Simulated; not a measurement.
# Pb4O2F2Cl2, PBE: a self-consistent calculation at fixed positions

Program: an electronic-structure code (development build), plane waves with its own PAW datasets. The cell is strained, with displaced atoms. It was generated, and needn't be a real material.

## Input

Lengths are in Å, energies in eV and positions fractional. Keys for the starting density, mixing and convergence are left out.

```yaml
crystal:
  lattice:
    - [-5.884119, 0.103764, -0.024785]
    - [0.103851, -5.732965, 0.022897]
    - [-0.024766, 2.841412, 6.141504]
  atoms:
    - { symbol: Pb, position: [0.779541, 0.907431, 0.302882] }
    - { symbol: Pb, position: [0.228295, 0.385498, 0.284635] }
    - { symbol: Pb, position: [0.778315, 0.581995, 0.70283] }
    - { symbol: Pb, position: [0.201402, 0.089654, 0.69461] }
    - { symbol: O, position: [0.97371, 0.248327, 0.498748] }
    - { symbol: O, position: [0.001226, 0.745684, 0.502318] }
    - { symbol: F, position: [0.50172, 0.258683, 0.49717] }
    - { symbol: F, position: [0.492395, 0.741119, 0.488511] }
    - { symbol: Cl, position: [0.789901, 0.268274, 0.01449] }
    - { symbol: Cl, position: [0.222802, 0.746899, 0.01119] }
kpoints:
  mp_grid: { grid: [3, 4, 3], shift: [0.0, 0.5, 0.0] }
magnetization:
  spin_polarized: false
scf:
  occupations: { method: fermi_dirac }
  lower_state_search: "off"
hamiltonian:
  pseudopotentials: { kind: paw }
  xc: pbe
basis:
  ecutwfc: 420
```

## Result

- Free energy: -52540.9548 eV per cell, -5254.0955 eV per atom (its zero depends on the PAW datasets)
- Energy extrapolated to zero smearing: -52540.9548 eV per cell
- Valence electrons: 96
- k-points at the start of the run: 18
- Spin: not polarised

Electrons near each atom are the smooth valence density's integral over a sphere (radii in Å: Pb 1.40, O 0.95, F 0.96, Cl 1.28). The spheres may overlap, only waves up to 11 Å⁻¹ are summed, and the values aren't ionic charges.

| Atom | Electrons |
|---|---|
| Pb 1 | 11.95 |
| Pb 2 | 11.82 |
| Pb 3 | 11.92 |
| Pb 4 | 11.92 |
| O 5 | 5.70 |
| O 6 | 5.66 |
| F 7 | 6.69 |
| F 8 | 6.68 |
| Cl 9 | 6.19 |
| Cl 10 | 6.18 |

Long-wave Fourier components of the smooth valence density, as its integral over the cell times exp(-iG·r), in electrons:

| h k l | d, Å | Re | Im |
|---|---|---|---|
| 0 0 1 | 6.153 | -26.1 | -1.82 |
| 1 0 0 | 5.881 | 9.53 | 0.83 |
| 0 1 0 | 5.210 | -0.94 | -1.52 |
| 0 1 -1 | 5.179 | -0.63 | 0.99 |
| 1 0 -1 | 4.269 | 2.36 | -3.17 |
| 1 0 1 | 4.234 | 1.01 | 0.47 |
| 1 -1 0 | 3.971 | 11.9 | -0.45 |
| 1 -1 1 | 3.943 | 13.3 | 0.05 |
| 1 1 -1 | 3.833 | -16.2 | -1.38 |
| 1 1 0 | 3.832 | -8.06 | -2.16 |
| 0 1 1 | 3.348 | -1.61 | -0.66 |
| 0 1 -2 | 3.323 | 1.14 | 0.17 |
| 0 0 2 | 3.076 | 2.15 | -1.46 |
| 1 -1 -1 | 2.945 | -33.7 | 1.17 |

This state isn't known to be the ground state.
